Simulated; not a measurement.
# Cu2F4, r2SCAN +U: a self-consistent calculation at fixed positions

Program: an electronic-structure code (development build), plane waves with its own PAW datasets. The cell is strained, with displaced atoms. It was generated, and needn't be a real material.

## Input

Lengths are in Å, energies in eV and positions fractional. Keys for the starting density, mixing and convergence are left out.

```yaml
crystal:
  lattice:
    - [3.496636, -0.087846, 0.097316]
    - [-0.121296, 4.418153, 0.153029]
    - [0.704102, 0.139463, 4.634469]
  atoms:
    - { symbol: Cu, position: [0.983591, 0.982134, 0.012885] }
    - { symbol: Cu, position: [0.407202, 0.507703, 0.467272] }
    - { symbol: F, position: [0.936372, 0.330268, 0.33557] }
    - { symbol: F, position: [0.586343, 0.781368, 0.217014] }
    - { symbol: F, position: [0.00204, 0.711755, 0.715233] }
    - { symbol: F, position: [0.456058, 0.148827, 0.783279] }
kpoints:
  mp_grid: { grid: [5, 4, 4], shift: [0.0, 0.5, 0.5] }
magnetization:
  spin_polarized: true
scf:
  occupations: { method: fermi_dirac }
hamiltonian:
  pseudopotentials: { kind: paw }
  xc: r2scan
  hubbard: { projectors: atomic, sites: [{ species: Cu, l: d, u_eff: 4.96 }] }
basis:
  ecutwfc: 500
```

## Result

- Free energy: -16497.8515 eV per cell, -2749.6419 eV per atom (its zero depends on the PAW datasets)
- Energy extrapolated to zero smearing: -16497.8515 eV per cell
- Valence electrons: 66
- k-points at the start of the run: 40
- Spin: collinear
- Total spin moment of the cell: about 0.0 μB

Electrons near each atom are the smooth valence density's integral over a sphere (radii in Å: Cu 1.40, F 0.96). The spheres may overlap, only waves up to 11 Å⁻¹ are summed, and the values aren't ionic charges. The spin moments are the program's own, from other spheres that don't overlap.

| Atom | Electrons | Spin moment, μB |
|---|---|---|
| Cu 1 | 19.16 | -0.75 |
| Cu 2 | 19.32 | 0.76 |
| F 3 | 6.74 | 0.01 |
| F 4 | 6.96 | 0.01 |
| F 5 | 6.75 | -0.04 |
| F 6 | 6.73 | -0.03 |

Long-wave Fourier components of the smooth valence density, as its integral over the cell times exp(-iG·r), in electrons:

| h k l | d, Å | Re | Im |
|---|---|---|---|
| 0 0 1 | 4.604 | -1.73 | -3.85 |
| 0 1 0 | 4.406 | 0.34 | 4.32 |
| 1 0 0 | 3.437 | 3.05 | -3.13 |
| 0 1 1 | 3.301 | 32.4 | 7.66 |
| 0 1 -1 | 3.077 | 30.6 | -2.58 |
| 1 0 1 | 3.029 | 24.8 | 10.1 |
| 1 -1 0 | 2.797 | 19.6 | 6.25 |
| 1 1 0 | 2.631 | 15.7 | 9.01 |
| 1 0 -1 | 2.543 | 14.6 | 6.17 |
| 1 -1 1 | 2.507 | 22.8 | -12.8 |
| 1 1 1 | 2.485 | -12.9 | -6.88 |
| 0 0 2 | 2.302 | 9.18 | 5.12 |
| 1 -1 -1 | 2.289 | -12.0 | -3.66 |
| 0 2 0 | 2.203 | 12.5 | 0.72 |

This state isn't known to be the ground state.
